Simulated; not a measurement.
# O8Ti4Mg2, a composed functional: a self-consistent calculation at fixed positions

Program: an electronic-structure code (development build), plane waves with its own PAW datasets. The cell is strained, with displaced atoms. It was generated, and needn't be a real material.

## Input

Lengths are in Å, energies in eV and positions fractional. Keys for the starting density, mixing and convergence are left out.

```yaml
crystal:
  lattice:
    - [5.1e-05, 4.16828, 4.166266]
    - [4.162958, 0.002468, 4.163848]
    - [4.162891, 4.165795, 0.002535]
  atoms:
    - { symbol: O, position: [0.350456, 0.383251, 0.400337] }
    - { symbol: O, position: [0.34985, 0.884693, 0.882837] }
    - { symbol: O, position: [0.397148, 0.365029, 0.896434] }
    - { symbol: O, position: [0.876369, 0.360119, 0.876826] }
    - { symbol: O, position: [0.860546, 0.3868, 0.379943] }
    - { symbol: O, position: [0.87494, 0.842434, 0.90282] }
    - { symbol: O, position: [0.371224, 0.867477, 0.348405] }
    - { symbol: O, position: [0.889239, 0.868292, 0.35402] }
    - { symbol: Ti, position: [0.630155, 0.647434, 0.595151] }
    - { symbol: Ti, position: [0.117677, 0.621298, 0.633264] }
    - { symbol: Ti, position: [0.645886, 0.605201, 0.129396] }
    - { symbol: Ti, position: [0.643973, 0.121965, 0.605228] }
    - { symbol: Mg, position: [0.99109, 0.014657, 0.990945] }
    - { symbol: Mg, position: [0.241017, 0.267866, 0.236194] }
kpoints:
  mp_grid: { grid: [4, 4, 4], shift: [0.0, 0.5, 0.5] }
magnetization:
  spin_polarized: false
scf:
  occupations: { method: cold, width: 0.0972 }
  lower_state_search: "off"
hamiltonian:
  pseudopotentials: { kind: paw }
  xc: { exchange: rpw86, correlation: lda }
basis:
  ecutwfc: 420
```

## Result

- Free energy: -18732.7610 eV per cell, -1338.0544 eV per atom (its zero depends on the PAW datasets)
- Energy extrapolated to zero smearing: -18732.7595 eV per cell
- Valence electrons: 116
- k-points at the start of the run: 32
- Spin: not polarised

Electrons near each atom are the smooth valence density's integral over a sphere (radii in Å: O 0.95, Ti 1.40, Mg 1.40). The spheres may overlap, only waves up to 11 Å⁻¹ are summed, and the values aren't ionic charges.

| Atom | Electrons |
|---|---|
| O 1 | 5.83 |
| O 2 | 5.78 |
| O 3 | 5.83 |
| O 4 | 5.87 |
| O 5 | 5.91 |
| O 6 | 5.85 |
| O 7 | 5.81 |
| O 8 | 5.86 |
| Ti 9 | 11.36 |
| Ti 10 | 11.42 |
| Ti 11 | 11.62 |
| Ti 12 | 11.23 |
| Mg 13 | 11.96 |
| Mg 14 | 11.15 |

Long-wave Fourier components of the smooth valence density, as its integral over the cell times exp(-iG·r), in electrons:

| h k l | d, Å | Re | Im |
|---|---|---|---|
| 1 1 1 | 4.810 | -4.63 | -4.57 |
| 1 0 0 | 4.810 | -1.40 | 6.80 |
| 0 1 0 | 4.806 | -6.54 | 4.96 |
| 0 0 1 | 4.806 | -3.98 | 1.69 |
| 1 0 1 | 4.166 | 2.63 | -0.27 |
| 1 1 0 | 4.164 | -0.85 | 0.16 |
| 0 1 1 | 4.163 | 2.23 | -0.18 |
| 2 1 1 | 2.947 | 13.8 | -3.05 |
| 1 -1 0 | 2.945 | 13.7 | -0.67 |
| 1 1 2 | 2.945 | 14.4 | 5.31 |
| 1 2 1 | 2.944 | 14.4 | -2.73 |
| 1 0 -1 | 2.944 | 13.7 | -2.45 |
| 0 1 -1 | 2.943 | 13.5 | -3.09 |
| 2 1 2 | 2.513 | 19.1 | -17.3 |

This state isn't known to be the ground state.
